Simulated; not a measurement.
# Zr, a composed functional: a self-consistent calculation at fixed positions

Program: an electronic-structure code (development build), plane waves with its own PAW datasets. The cell is a known structure type with other elements put in, at an estimated volume. It was generated, and needn't be a real material.

## Input

Lengths are in Å, energies in eV and positions fractional. Keys for the starting density, mixing and convergence are left out.

```yaml
crystal:
  lattice:
    - [-1.639125, 1.639125, 1.639125]
    - [1.639125, -1.639125, 1.639125]
    - [1.639125, 1.639125, -1.639125]
  atoms:
    - { symbol: Zr, position: [0.0, 0.0, 0.0] }
kpoints:
  mp_grid: { grid: [5, 5, 5], shift: [0, 0, 0] }
magnetization:
  spin_polarized: false
scf:
  occupations: { method: fermi_dirac }
hamiltonian:
  pseudopotentials: { kind: paw }
  xc:
    exchange: pbe
    correlation: pbe
    exx: { coeff: 0.389, omega: 0.264 }
basis:
  ecutwfc: 420
```

## Result

The hybrid ran on the mesh above. Its free energy and density were then corrected to a 8×8×8 mesh, by adding the change that a PBE run showed between the two meshes.

- Free energy: -4186.6363 eV per cell, -4186.6363 eV per atom (its zero depends on the PAW datasets)
- Valence electrons: 12
- k-points at the start of the run: 10
- Spin: not polarised

Electrons near each atom are the smooth valence density's integral over a sphere (radii in Å: Zr 1.40). The spheres may overlap, only waves up to 11 Å⁻¹ are summed, and the values aren't ionic charges.

| Atom | Electrons |
|---|---|
| Zr 1 | 10.58 |

Long-wave Fourier components of the smooth valence density, as its integral over the cell times exp(-iG·r), in electrons:

| h k l | d, Å | Re | Im |
|---|---|---|---|
| 0 0 1 | 2.318 | 4.11 | 0.00 |
| 0 1 0 | 2.318 | 4.11 | 0.00 |
| 0 1 -1 | 2.318 | 4.11 | 0.00 |
| 1 0 0 | 2.318 | 4.11 | 0.00 |
| 1 0 -1 | 2.318 | 4.11 | 0.00 |
| 1 -1 0 | 2.318 | 4.11 | 0.00 |
| 1 1 -1 | 1.639 | 1.92 | 0.00 |
| 1 -1 1 | 1.639 | 1.92 | 0.00 |
| 1 -1 -1 | 1.639 | 1.92 | 0.00 |
| 0 1 1 | 1.338 | 0.81 | 0.00 |
| 0 1 -2 | 1.338 | 0.81 | 0.00 |
| 0 2 -1 | 1.338 | 0.81 | 0.00 |
| 1 0 1 | 1.338 | 0.81 | 0.00 |
| 1 0 -2 | 1.338 | 0.81 | 0.00 |

This state isn't known to be the ground state.
